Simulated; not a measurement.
# Sb4H12, RPBE: a self-consistent calculation at fixed positions

Program: an electronic-structure code (development build), plane waves with its own PAW datasets. The cell is a known structure type with other elements put in, then strained and with its atoms displaced. It was generated, and needn't be a real material.

## Input

Lengths are in Å, energies in eV and positions fractional. Keys for the starting density, mixing and convergence are left out.

```yaml
crystal:
  lattice:
    - [6.816848, 0.00153, 0.000185]
    - [0.00153, 6.828473, 0.005878]
    - [0.000185, 0.005878, 6.832983]
  atoms:
    - { symbol: Sb, position: [0.242612, 0.236789, 0.245907] }
    - { symbol: Sb, position: [0.257975, 0.753249, 0.743122] }
    - { symbol: Sb, position: [0.737663, 0.749349, 0.263661] }
    - { symbol: Sb, position: [0.752778, 0.248577, 0.768762] }
    - { symbol: H, position: [0.184598, 0.485134, 0.996404] }
    - { symbol: H, position: [0.992513, 0.690494, 0.506436] }
    - { symbol: H, position: [0.831109, 0.504619, 0.989249] }
    - { symbol: H, position: [0.007996, 0.309947, 0.49765] }
    - { symbol: H, position: [0.003104, 0.179787, 0.505954] }
    - { symbol: H, position: [0.488941, 0.004872, 0.675841] }
    - { symbol: H, position: [0.006869, 0.803752, 0.492148] }
    - { symbol: H, position: [0.498232, 0.982542, 0.314228] }
    - { symbol: H, position: [0.317282, 0.494019, 0.999168] }
    - { symbol: H, position: [0.489813, 0.996705, 0.168307] }
    - { symbol: H, position: [0.689317, 0.498056, 0.992155] }
    - { symbol: H, position: [0.50314, 0.004133, 0.807844] }
kpoints:
  mp_grid: { grid: [3, 3, 3], shift: [0.5, 0.0, 0.0] }
magnetization:
  spin_polarized: false
scf:
  occupations: { method: fermi_dirac, width: 0.0155 }
  lower_state_search: "off"
hamiltonian:
  pseudopotentials: { kind: paw }
  xc: rpbe
basis:
  ecutwfc: 420
```

## Result

- Free energy: -26151.2467 eV per cell, -1634.4529 eV per atom (its zero depends on the PAW datasets)
- Energy extrapolated to zero smearing: -26151.2393 eV per cell
- Valence electrons: 72
- k-points at the start of the run: 14
- Spin: not polarised

Electrons near each atom are the smooth valence density's integral over a sphere (radii in Å: Sb 1.40, H 0.66). The spheres may overlap, only waves up to 11 Å⁻¹ are summed, and the values aren't ionic charges.

| Atom | Electrons |
|---|---|
| Sb 1 | 12.82 |
| Sb 2 | 12.83 |
| Sb 3 | 12.84 |
| Sb 4 | 12.83 |
| H 5 | 0.66 |
| H 6 | 0.75 |
| H 7 | 0.62 |
| H 8 | 0.66 |
| H 9 | 0.67 |
| H 10 | 0.66 |
| H 11 | 0.75 |
| H 12 | 0.60 |
| H 13 | 0.65 |
| H 14 | 0.60 |
| H 15 | 0.62 |
| H 16 | 0.66 |

Long-wave Fourier components of the smooth valence density, as its integral over the cell times exp(-iG·r), in electrons:

| h k l | d, Å | Re | Im |
|---|---|---|---|
| 0 0 1 | 6.833 | 0.22 | 0.12 |
| 0 1 0 | 6.829 | 1.46 | 0.05 |
| 1 0 0 | 6.817 | -0.79 | -0.21 |
| 0 1 1 | 4.834 | -2.92 | -4.09 |
| 1 0 1 | 4.826 | -2.88 | 0.60 |
| 0 1 -1 | 4.826 | -3.13 | -2.69 |
| 1 0 -1 | 4.826 | -2.75 | 0.66 |
| 1 1 0 | 4.825 | -3.14 | -3.57 |
| 1 -1 0 | 4.823 | -2.96 | 1.04 |
| 1 1 1 | 3.944 | -0.13 | 42.4 |
| 1 -1 -1 | 3.943 | -1.47 | 42.5 |
| 1 1 -1 | 3.939 | 2.71 | -42.1 |
| 1 -1 1 | 3.938 | -1.51 | -42.5 |
| 0 0 2 | 3.417 | -34.8 | 2.60 |

This state isn't known to be the ground state.
